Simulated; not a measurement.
# Nd2Os4, r2SCAN: a self-consistent calculation at fixed positions

Program: an electronic-structure code (development build), plane waves with its own PAW datasets. The cell is a known structure type with other elements put in, at an estimated volume. It was generated, and needn't be a real material.

## Input

Lengths are in Å, energies in eV and positions fractional. Keys for the starting density, mixing and convergence are left out.

```yaml
crystal:
  lattice:
    - [0.0, 3.882735, 3.882735]
    - [3.882735, 0.0, 3.882735]
    - [3.882735, 3.882735, 0.0]
  atoms:
    - { symbol: Nd, position: [0.0, 0.0, 0.0] }
    - { symbol: Nd, position: [0.25, 0.25, 0.25] }
    - { symbol: Os, position: [0.625, 0.625, 0.625] }
    - { symbol: Os, position: [0.125, 0.625, 0.625] }
    - { symbol: Os, position: [0.625, 0.625, 0.125] }
    - { symbol: Os, position: [0.625, 0.125, 0.625] }
kpoints:
  mp_grid: { grid: [4, 4, 4], shift: [0.0, 0.0, 0.0] }
magnetization:
  spin_polarized: false
scf:
  occupations: { method: fermi_dirac, width: 0.1445 }
  lower_state_search: standard
hamiltonian:
  pseudopotentials: { kind: paw }
  xc: r2scan
basis:
  ecutwfc: 500
```

## Result

- Free energy: -60276.8323 eV per cell, -10046.1387 eV per atom (its zero depends on the PAW datasets)
- Energy extrapolated to zero smearing: -60276.1760 eV per cell
- Valence electrons: 92
- k-points at the start of the run: 36 (the crystal's symmetry wasn't imposed)
- Spin: not polarised

Electrons near each atom are the smooth valence density's integral over a sphere (radii in Å: Nd 1.40, Os 1.40). The spheres may overlap, only waves up to 11 Å⁻¹ are summed, and the values aren't ionic charges.

| Atom | Electrons |
|---|---|
| Nd 1 | 11.58 |
| Nd 2 | 11.58 |
| Os 3 | 14.83 |
| Os 4 | 14.83 |
| Os 5 | 14.83 |
| Os 6 | 14.83 |

Long-wave Fourier components of the smooth valence density, as the integral over the cell of the density times exp(-iG·r), in electrons:

| h k l | d, Å | Re | Im |
|---|---|---|---|
| 0 0 1 | 4.483 | -7.75 | 7.75 |
| 0 1 0 | 4.483 | -7.75 | 7.75 |
| 1 0 0 | 4.483 | -7.75 | 7.75 |
| 1 1 1 | 4.483 | -7.75 | -7.75 |
| 0 1 -1 | 2.745 | 11.3 | 0.00 |
| 1 0 -1 | 2.745 | 11.3 | 0.00 |
| 1 1 2 | 2.745 | 11.3 | 0.00 |
| 1 2 1 | 2.745 | 11.3 | 0.00 |
| 1 -1 0 | 2.745 | 11.3 | 0.00 |
| 2 1 1 | 2.745 | 11.3 | 0.00 |
| 0 1 2 | 2.341 | 13.8 | 13.8 |
| 0 2 1 | 2.341 | 13.8 | 13.8 |
| 1 0 2 | 2.341 | 13.8 | 13.8 |
| 1 1 -1 | 2.341 | 13.8 | -13.8 |

This state isn't known to be the ground state. Spin polarisation was switched off, and a magnetic state may lie much lower.
